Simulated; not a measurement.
# ScGa, r2SCAN: a self-consistent calculation at fixed positions

Program: an electronic-structure code (development build), plane waves with its own PAW datasets. The system is an isolated atom, molecule or cluster in a periodic box.

## Input

Lengths are in Å, energies in eV and positions fractional. Keys for the starting density, mixing and convergence are left out.

```yaml
crystal:
  lattice:
    - [14.329861, 0.0, 0.0]
    - [0.0, 10.815717, 0.0]
    - [0.0, 0.0, 10.044314]
  atoms:
    - { symbol: Sc, position: [0.186767, 0.991471, 0.559369] }
    - { symbol: Ga, position: [0.991832, 0.177448, 0.643143] }
kpoints:
  mp_grid: { grid: [1, 1, 1], shift: [0.0, 0.0, 0.0] }
magnetization:
  spin_polarized: false
scf:
  occupations: { method: fermi_dirac }
  lower_state_search: "off"
hamiltonian:
  pseudopotentials: { kind: paw }
  xc: r2scan
basis:
  ecutwfc: 500
```

## Result

- Free energy: -5924.1896 eV per cell, -2962.0948 eV per atom (its zero depends on the PAW datasets)
- Energy extrapolated to zero smearing: -5924.0094 eV per cell
- Valence electrons: 24
- k-points at the start of the run: 1
- Spin: not polarised

Electrons near each atom are the smooth valence density's integral over a sphere (radii in Å: Sc 1.40, Ga 1.40). The spheres may overlap, only waves up to 11 Å⁻¹ are summed, and the values aren't ionic charges.

| Atom | Electrons |
|---|---|
| Sc 1 | 9.20 |
| Ga 2 | 11.50 |

Long-wave Fourier components of the smooth valence density, as its integral over the cell times exp(-iG·r), in electrons:

| h k l | d, Å | Re | Im |
|---|---|---|---|
| 1 0 0 | 14.330 | 16.8 | -9.11 |
| 0 1 0 | 10.816 | 15.8 | -10.7 |
| 0 0 1 | 10.044 | -17.2 | 13.5 |
| 1 1 0 | 8.633 | 10.3 | -19.7 |
| 1 -1 0 | 8.633 | 8.21 | 1.80 |
| 1 0 1 | 8.225 | -8.35 | 19.0 |
| 1 0 -1 | 8.225 | -14.0 | -2.86 |
| 0 1 1 | 7.360 | -3.95 | 13.9 |
| 0 1 -1 | 7.360 | -20.5 | -1.37 |
| 2 0 0 | 7.165 | 5.16 | -5.67 |
| 1 1 1 | 6.547 | 3.82 | 20.2 |
| 1 1 -1 | 6.547 | -18.5 | 8.24 |
| 1 -1 1 | 6.547 | -11.2 | 6.21 |
| 1 -1 -1 | 6.547 | -0.67 | -3.28 |

This state isn't known to be the ground state.
